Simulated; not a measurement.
# La12Sb4O12, r2SCAN: a self-consistent calculation at fixed positions

Program: an electronic-structure code (development build), plane waves with its own PAW datasets. The cell is strained, with displaced atoms. It was generated, and needn't be a real material.

## Input

Lengths are in Å, energies in eV and positions fractional. Keys for the starting density, mixing and convergence are left out.

```yaml
crystal:
  lattice:
    - [-0.005825, 8.209614, 0.124994]
    - [6.781267, -2.057319, 0.013943]
    - [-1.076227, -2.216739, -10.944496]
  atoms:
    - { symbol: La, position: [0.597983, 0.794453, 0.555016] }
    - { symbol: La, position: [0.093469, 0.798221, 0.555816] }
    - { symbol: La, position: [0.917146, 0.210304, 0.459449] }
    - { symbol: La, position: [0.41697, 0.219045, 0.445705] }
    - { symbol: La, position: [0.373704, 0.352057, 0.092543] }
    - { symbol: La, position: [0.866035, 0.352971, 0.108658] }
    - { symbol: La, position: [0.148604, 0.6585, 0.89376] }
    - { symbol: La, position: [0.634544, 0.625397, 0.903902] }
    - { symbol: La, position: [0.966843, 0.10517, 0.790464] }
    - { symbol: La, position: [0.489531, 0.086636, 0.803812] }
    - { symbol: La, position: [0.528813, 0.902993, 0.19879] }
    - { symbol: La, position: [0.027285, 0.890609, 0.203563] }
    - { symbol: Sb, position: [0.704252, 0.558333, 0.330949] }
    - { symbol: Sb, position: [0.224012, 0.567009, 0.302372] }
    - { symbol: Sb, position: [0.770901, 0.438921, 0.686403] }
    - { symbol: Sb, position: [0.28248, 0.427675, 0.686952] }
    - { symbol: O, position: [0.885835, 0.976129, 0.583121] }
    - { symbol: O, position: [0.391785, 0.963958, 0.596252] }
    - { symbol: O, position: [0.608268, 0.039245, 0.414982] }
    - { symbol: O, position: [0.109163, 0.019779, 0.408374] }
    - { symbol: O, position: [0.327202, 0.082782, 0.204059] }
    - { symbol: O, position: [0.828493, 0.07578, 0.215073] }
    - { symbol: O, position: [0.174357, 0.936813, 0.794308] }
    - { symbol: O, position: [0.684364, 0.922325, 0.793262] }
    - { symbol: O, position: [0.078599, 0.321388, 0.985298] }
    - { symbol: O, position: [0.598362, 0.31203, 0.993689] }
    - { symbol: O, position: [0.428199, 0.705092, 0.013207] }
    - { symbol: O, position: [0.908031, 0.673905, 0.010709] }
kpoints:
  mp_grid: { grid: [3, 3, 2], shift: [0.0, 0.0, 0.5] }
magnetization:
  spin_polarized: false
scf:
  occupations: { method: gaussian, width: 0.2698 }
  lower_state_search: "off"
hamiltonian:
  pseudopotentials: { kind: paw }
  xc: r2scan
basis:
  ecutwfc: 500
```

## Result

- Free energy: -108049.2352 eV per cell, -3858.9013 eV per atom (its zero depends on the PAW datasets)
- Energy extrapolated to zero smearing: -108049.2308 eV per cell
- Valence electrons: 264
- k-points at the start of the run: 9
- Spin: not polarised

Electrons near each atom are the smooth valence density's integral over a sphere (radii in Å: La 1.40, Sb 1.40, O 0.95). The spheres may overlap, only waves up to 11 Å⁻¹ are summed, and the values aren't ionic charges.

| Atom | Electrons |
|---|---|
| La 1 | 8.23 |
| La 2 | 8.21 |
| La 3 | 8.24 |
| La 4 | 8.16 |
| La 5 | 8.26 |
| La 6 | 8.31 |
| La 7 | 8.25 |
| La 8 | 8.31 |
| La 9 | 8.30 |
| La 10 | 8.29 |
| La 11 | 8.27 |
| La 12 | 8.24 |
| Sb 13 | 13.27 |
| Sb 14 | 13.28 |
| Sb 15 | 13.29 |
| Sb 16 | 13.28 |
| O 17 | 5.81 |
| O 18 | 5.73 |
| O 19 | 5.73 |
| O 20 | 5.74 |
| O 21 | 5.70 |
| O 22 | 5.71 |
| O 23 | 5.72 |
| O 24 | 5.74 |
| O 25 | 5.67 |
| O 26 | 5.76 |
| O 27 | 5.72 |
| O 28 | 5.71 |

Long-wave Fourier components of the smooth valence density, as its integral over the cell times exp(-iG·r), in electrons:

| h k l | d, Å | Re | Im |
|---|---|---|---|
| 0 0 1 | 10.902 | -7.09 | 1.29 |
| 1 0 0 | 7.639 | -3.35 | 2.69 |
| 1 0 -1 | 7.080 | 0.59 | -2.54 |
| 0 1 0 | 6.742 | 0.19 | -1.16 |
| 1 -1 0 | 6.057 | 0.29 | -0.66 |
| 0 1 -1 | 6.024 | -21.2 | -0.39 |
| 1 0 1 | 5.666 | -2.31 | -1.01 |
| 1 -1 -1 | 5.511 | -3.22 | -0.41 |
| 0 1 1 | 5.483 | -18.0 | 1.50 |
| 0 0 2 | 5.451 | -14.0 | -0.84 |
| 1 -1 1 | 5.102 | -4.17 | 0.86 |
| 1 0 -2 | 5.026 | 0.20 | 5.58 |
| 0 1 -2 | 4.475 | 3.97 | 1.08 |
| 1 1 -1 | 4.429 | -3.41 | 0.92 |

This state isn't known to be the ground state.
